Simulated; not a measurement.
# Rh2Br6, HSE06: a self-consistent calculation at fixed positions

Program: an electronic-structure code (development build), plane waves with its own PAW datasets. The cell is a known structure type with other elements put in, then strained and with its atoms displaced. It was generated, and needn't be a real material.

## Input

Lengths are in Å, energies in eV and positions fractional. Keys for the starting density, mixing and convergence are left out.

```yaml
crystal:
  lattice:
    - [6.43868, -0.021437, -0.031913]
    - [-3.237905, 5.685638, 0.004873]
    - [-0.028821, -0.011558, 6.079117]
  atoms:
    - { symbol: Rh, position: [0.994273, 0.994248, 0.001747] }
    - { symbol: Rh, position: [0.992106, 0.004086, 0.511071] }
    - { symbol: Br, position: [0.307131, 0.309537, 0.242288] }
    - { symbol: Br, position: [0.00216, 0.314166, 0.751723] }
    - { symbol: Br, position: [0.690458, 0.006237, 0.252515] }
    - { symbol: Br, position: [0.6799, 0.688016, 0.76202] }
    - { symbol: Br, position: [0.996162, 0.68717, 0.252082] }
    - { symbol: Br, position: [0.315094, 0.99367, 0.743661] }
kpoints:
  mp_grid: { grid: [2, 2, 2], shift: [0, 0, 0] }
magnetization:
  spin_polarized: false
scf:
  occupations: { method: fermi_dirac }
hamiltonian:
  pseudopotentials: { kind: paw }
  xc: hse06
basis:
  ecutwfc: 420
```

## Result

The hybrid ran on the mesh above. Its free energy and density were then corrected to a 3×3×3 mesh, by adding the change that a PBE run showed between the two meshes.

- Free energy: -29523.6795 eV per cell, -3690.4599 eV per atom (its zero depends on the PAW datasets)
- Valence electrons: 76
- k-points at the start of the run: 8
- Spin: not polarised

Electrons near each atom are the smooth valence density's integral over a sphere (radii in Å: Rh 1.40, Br 1.40). The spheres may overlap, only waves up to 11 Å⁻¹ are summed, and the values aren't ionic charges.

| Atom | Electrons |
|---|---|
| Rh 1 | 16.17 |
| Rh 2 | 16.13 |
| Br 3 | 6.06 |
| Br 4 | 6.08 |
| Br 5 | 6.08 |
| Br 6 | 6.08 |
| Br 7 | 6.05 |
| Br 8 | 6.05 |

Long-wave Fourier components of the smooth valence density, as the integral over the cell of the density times exp(-iG·r), in electrons:

| h k l | d, Å | Re | Im |
|---|---|---|---|
| 0 0 1 | 6.079 | 0.41 | 0.86 |
| 0 1 0 | 5.675 | 31.8 | 0.14 |
| 1 -1 0 | 5.616 | 31.4 | 1.46 |
| 1 0 0 | 5.584 | 31.6 | 1.19 |
| 0 1 -1 | 4.156 | -0.06 | 0.12 |
| 0 1 1 | 4.140 | -0.76 | 1.50 |
| 1 -1 -1 | 4.139 | 1.10 | -1.29 |
| 1 0 -1 | 4.134 | -0.25 | -0.27 |
| 1 -1 1 | 4.112 | 0.31 | -0.24 |
| 1 0 1 | 4.091 | 0.08 | 0.31 |
| 1 -2 0 | 3.271 | 12.8 | 0.67 |
| 1 1 0 | 3.252 | 13.2 | 0.88 |
| 2 -1 0 | 3.219 | 13.3 | 1.77 |
| 0 0 2 | 3.039 | 3.83 | -1.59 |

This state isn't known to be the ground state.
